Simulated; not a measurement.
# Au2Si2Sr, r2SCAN0: a self-consistent calculation at fixed positions

Program: an electronic-structure code (development build), plane waves with its own PAW datasets. The cell is a crystal's, with a point defect. It was generated, and needn't be a real material.

## Input

Lengths are in Å, energies in eV and positions fractional. Keys for the starting density, mixing and convergence are left out.

```yaml
crystal:
  lattice:
    - [0.000621, 4.589787, 0.035471]
    - [4.277243, 0.000621, 0.126756]
    - [1.991872, 2.254051, -5.211478]
  atoms:
    - { symbol: Au, position: [0.79332, 0.189412, 0.473823] }
    - { symbol: Si, position: [0.252739, 0.766177, 0.465408] }
    - { symbol: Sr, position: [0.975271, 0.013044, 0.967764] }
    - { symbol: Si, position: [0.314728, 0.352892, 0.277598] }
    - { symbol: Au, position: [0.619048, 0.604214, 0.784591] }
kpoints:
  mp_grid: { grid: [3, 3, 2], shift: [0, 0, 0] }
magnetization:
  spin_polarized: false
scf:
  occupations: { method: fermi_dirac, width: 0.0524 }
hamiltonian:
  pseudopotentials: { kind: paw }
  xc: r2scan0
basis:
  ecutwfc: 500
```

## Result

The hybrid ran on the mesh above. Its free energy and density were then corrected to a 4×5×4 mesh, by adding the change that an r2SCAN run showed between the two meshes.

- Free energy: -31154.5813 eV per cell, -6230.9163 eV per atom (its zero depends on the PAW datasets)
- Valence electrons: 56
- k-points at the start of the run: 10
- Spin: not polarised

Electrons near each atom are the smooth valence density's integral over a sphere (radii in Å: Au 1.40, Si 1.40, Sr 1.40). The spheres may overlap, only waves up to 11 Å⁻¹ are summed, and the values aren't ionic charges.

| Atom | Electrons |
|---|---|
| Au 1 | 18.14 |
| Si 2 | 3.31 |
| Sr 3 | 8.03 |
| Si 4 | 3.69 |
| Au 5 | 18.01 |

Long-wave Fourier components of the smooth valence density, as the integral over the cell of the density times exp(-iG·r), in electrons:

| h k l | d, Å | Re | Im |
|---|---|---|---|
| 0 0 1 | 5.285 | -8.20 | 11.4 |
| 1 0 0 | 4.234 | -1.43 | 21.2 |
| 1 0 1 | 4.186 | -9.92 | -17.6 |
| 0 1 0 | 4.042 | -1.01 | -4.72 |
| 0 1 1 | 3.884 | -13.3 | 3.21 |
| 1 -1 0 | 3.128 | 7.06 | 7.61 |
| 1 1 1 | 3.126 | 4.94 | -2.26 |
| 1 0 -1 | 2.816 | 6.12 | -0.02 |
| 0 1 -1 | 2.798 | 6.88 | 18.4 |
| 1 0 2 | 2.774 | 7.83 | 2.86 |
| 1 1 0 | 2.755 | 17.1 | -8.68 |
| 1 -1 1 | 2.729 | 17.2 | 6.35 |
| 1 -1 -1 | 2.655 | 12.7 | -17.3 |
| 0 1 2 | 2.645 | 15.6 | -14.9 |

This state isn't known to be the ground state.
